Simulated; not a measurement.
# Nb2Cs4S8Zn2, PBE: a self-consistent calculation at fixed positions

Program: an electronic-structure code (development build), plane waves with its own PAW datasets. The cell is a slab in vacuum. It was generated, and needn't be a real material.

## Input

Lengths are in Å, energies in eV and positions fractional. Keys for the starting density, mixing and convergence are left out.

```yaml
crystal:
  lattice:
    - [5.785351, 0.0, 0.0]
    - [-2.856044, 12.139552, 0.0]
    - [0.0, 0.0, 22.7946865]
  atoms:
    - { symbol: Nb, position: [0.393751, 0.251242, 0.46880988] }
    - { symbol: Nb, position: [0.950755, 0.758825, 0.62710608] }
    - { symbol: Cs, position: [0.687294, 0.368972, 0.61052211] }
    - { symbol: Cs, position: [0.093943, 0.115079, 0.61756601] }
    - { symbol: Cs, position: [0.5866, 0.607707, 0.46458911] }
    - { symbol: Cs, position: [0.240222, 0.879027, 0.46799686] }
    - { symbol: S, position: [0.678981, 0.347081, 0.4024162] }
    - { symbol: S, position: [0.255983, 0.358125, 0.53425662] }
    - { symbol: S, position: [0.581822, 0.144385, 0.52764438] }
    - { symbol: S, position: [0.134946, 0.123596, 0.41098486] }
    - { symbol: S, position: [0.161856, 0.621627, 0.37768367] }
    - { symbol: S, position: [0.042995, 0.6302, 0.56271368] }
    - { symbol: S, position: [0.765652, 0.867771, 0.55310019] }
    - { symbol: S, position: [0.714273, 0.857066, 0.37289392] }
    - { symbol: Zn, position: [0.894452, 0.23855, 0.47121835] }
    - { symbol: Zn, position: [0.371857, 0.749411, 0.61081237] }
kpoints:
  mp_grid: { grid: [3, 2, 1], shift: [0.5, 0.5, 0.0] }
magnetization:
  spin_polarized: false
scf:
  occupations: { method: fermi_dirac, width: 0.0139 }
  lower_state_search: "off"
hamiltonian:
  pseudopotentials: { kind: paw }
  xc: pbe
efield:
  axis: 3
  dipole_correction: true
  amplitude: 0.184
basis:
  ecutwfc: 420
```

## Result

- Free energy: -45645.3257 eV per cell, -2852.8329 eV per atom (its zero depends on the PAW datasets)
- Energy extrapolated to zero smearing: -45645.3068 eV per cell
- Valence electrons: 134
- k-points at the start of the run: 3
- Spin: not polarised

Electrons near each atom are the smooth valence density's integral over a sphere (radii in Å: Nb 1.40, Cs 1.40, S 1.32, Zn 1.40). The spheres may overlap, only waves up to 11 Å⁻¹ are summed, and the values aren't ionic charges.

| Atom | Electrons |
|---|---|
| Nb 1 | 11.60 |
| Nb 2 | 11.24 |
| Cs 3 | 6.71 |
| Cs 4 | 6.68 |
| Cs 5 | 6.69 |
| Cs 6 | 6.70 |
| S 7 | 5.20 |
| S 8 | 5.42 |
| S 9 | 5.43 |
| S 10 | 5.21 |
| S 11 | 4.90 |
| S 12 | 5.33 |
| S 13 | 5.17 |
| S 14 | 4.88 |
| Zn 15 | 11.18 |
| Zn 16 | 11.17 |

Long-wave Fourier components of the smooth valence density, as its integral over the cell times exp(-iG·r), in electrons:

| h k l | d, Å | Re | Im |
|---|---|---|---|
| 0 0 1 | 22.795 | -114 | 11.2 |
| 0 1 0 | 12.140 | 1.60 | -0.83 |
| 0 0 2 | 11.397 | 64.6 | -14.2 |
| 0 1 1 | 10.715 | -12.5 | 6.61 |
| 0 1 -1 | 10.715 | 9.88 | 5.13 |
| 0 1 2 | 8.309 | 19.2 | -17.9 |
| 0 1 -2 | 8.309 | -17.7 | -16.6 |
| 0 0 3 | 7.598 | -13.2 | 6.65 |
| 0 1 3 | 6.441 | -20.2 | 26.5 |
| 0 1 -3 | 6.441 | 19.1 | 27.0 |
| 0 2 0 | 6.070 | -46.3 | -0.40 |
| 0 2 1 | 5.865 | 38.5 | -9.17 |
| 0 2 -1 | 5.865 | 40.2 | 10.4 |
| 0 0 4 | 5.699 | -17.3 | 7.54 |

This state isn't known to be the ground state.
